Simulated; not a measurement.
# GeNB3, r2SCAN: a self-consistent calculation at fixed positions

Program: an electronic-structure code (development build), plane waves with its own PAW datasets. The cell is a known structure type with other elements put in, at an estimated volume. It was generated, and needn't be a real material.

## Input

Lengths are in Å, energies in eV and positions fractional. Keys for the starting density, mixing and convergence are left out.

```yaml
crystal:
  lattice:
    - [3.501666, 0.0, 0.0]
    - [0.0, 3.501666, 0.0]
    - [0.0, 0.0, 3.501666]
  atoms:
    - { symbol: Ge, position: [0.0, 0.0, 0.0] }
    - { symbol: "N", position: [0.5, 0.5, 0.5] }
    - { symbol: B, position: [0.5, 0.5, 0.0] }
    - { symbol: B, position: [0.0, 0.5, 0.5] }
    - { symbol: B, position: [0.5, 0.0, 0.5] }
kpoints:
  mp_grid: { grid: [5, 5, 5], shift: [0.0, 0.0, 0.0] }
magnetization:
  spin_polarized: false
scf:
  occupations: { method: gaussian, width: 0.1434 }
  lower_state_search: "off"
hamiltonian:
  pseudopotentials: { kind: paw }
  xc: r2scan
basis:
  ecutwfc: 500
```

## Result

- Free energy: -5147.7646 eV per cell, -1029.5529 eV per atom (its zero depends on the PAW datasets)
- Energy extrapolated to zero smearing: -5147.7564 eV per cell
- Valence electrons: 28
- k-points at the start of the run: 10
- Spin: not polarised

Electrons near each atom are the smooth valence density's integral over a sphere (radii in Å: Ge 1.40, N 1.02, B 1.15). The spheres may overlap, only waves up to 11 Å⁻¹ are summed, and the values aren't ionic charges.

| Atom | Electrons |
|---|---|
| Ge 1 | 13.24 |
| N 2 | 5.20 |
| B 3 | 2.76 |
| B 4 | 2.76 |
| B 5 | 2.76 |

Long-wave Fourier components of the smooth valence density, as its integral over the cell times exp(-iG·r), in electrons:

| h k l | d, Å | Re | Im |
|---|---|---|---|
| 0 0 1 | 3.502 | 5.27 | 0.00 |
| 0 1 0 | 3.502 | 5.27 | 0.00 |
| 1 0 0 | 3.502 | 5.27 | 0.00 |
| 0 1 1 | 2.476 | 10.5 | 0.00 |
| 0 1 -1 | 2.476 | 10.5 | 0.00 |
| 1 0 1 | 2.476 | 10.5 | 0.00 |
| 1 0 -1 | 2.476 | 10.5 | 0.00 |
| 1 1 0 | 2.476 | 10.5 | 0.00 |
| 1 -1 0 | 2.476 | 10.5 | 0.00 |
| 1 1 1 | 2.022 | 6.50 | 0.00 |
| 1 1 -1 | 2.022 | 6.50 | 0.00 |
| 1 -1 1 | 2.022 | 6.50 | 0.00 |
| 1 -1 -1 | 2.022 | 6.50 | 0.00 |
| 0 0 2 | 1.751 | 8.71 | 0.00 |

This state isn't known to be the ground state.
